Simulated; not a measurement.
# Na2Br2, PBEsol: a self-consistent calculation at fixed positions

Program: an electronic-structure code (development build), plane waves with its own PAW datasets. The cell is disordered. It was generated, and needn't be a real material.

## Input

Lengths are in Å, energies in eV and positions fractional. Keys for the starting density, mixing and convergence are left out.

```yaml
crystal:
  lattice:
    - [4.66789, 1.019081, 0.430345]
    - [-0.400767, 4.696202, -0.509807]
    - [-0.0482, -0.10085, 4.900197]
  atoms:
    - { symbol: Na, position: [0.965743, 0.387739, 0.702943] }
    - { symbol: Na, position: [0.497936, 0.960972, 0.870793] }
    - { symbol: Br, position: [0.485998, 0.452813, 0.340801] }
    - { symbol: Br, position: [0.02013, 0.846695, 0.263255] }
kpoints:
  mp_grid: { grid: [4, 4, 4], shift: [0.5, 0.5, 0.0] }
magnetization:
  spin_polarized: false
scf:
  occupations: { method: fermi_dirac, width: 0.083 }
  lower_state_search: "off"
hamiltonian:
  pseudopotentials: { kind: paw }
  xc: pbesol
basis:
  ecutwfc: 420
```

## Result

- Free energy: -8428.4871 eV per cell, -2107.1218 eV per atom (its zero depends on the PAW datasets)
- Energy extrapolated to zero smearing: -8428.4817 eV per cell
- Valence electrons: 32
- k-points at the start of the run: 32
- Spin: not polarised

Electrons near each atom are the smooth valence density's integral over a sphere (radii in Å: Na 1.40, Br 1.40). The spheres may overlap, only waves up to 11 Å⁻¹ are summed, and the values aren't ionic charges.

| Atom | Electrons |
|---|---|
| Na 1 | 8.17 |
| Na 2 | 8.15 |
| Br 3 | 6.09 |
| Br 4 | 6.09 |

Long-wave Fourier components of the smooth valence density, as the integral over the cell of the density times exp(-iG·r), in electrons:

| h k l | d, Å | Re | Im |
|---|---|---|---|
| 0 0 1 | 4.841 | -0.22 | 3.29 |
| 1 0 0 | 4.743 | -0.19 | 0.50 |
| 0 1 0 | 4.663 | -0.30 | -0.49 |
| 0 1 -1 | 3.616 | 2.88 | 2.29 |
| 1 1 0 | 3.564 | -5.01 | -3.16 |
| 1 0 1 | 3.556 | -7.18 | 0.58 |
| 1 0 -1 | 3.242 | -3.15 | -1.23 |
| 0 1 1 | 3.149 | 12.3 | 3.25 |
| 1 -1 0 | 3.129 | -8.05 | 1.31 |
| 1 1 -1 | 2.920 | -13.8 | 12.0 |
| 1 -1 1 | 2.833 | -10.9 | -12.8 |
| 1 1 1 | 2.822 | 4.20 | -12.2 |
| 1 -1 -1 | 2.462 | 2.10 | 12.1 |
| 0 0 2 | 2.421 | -7.54 | 4.37 |

This state isn't known to be the ground state.
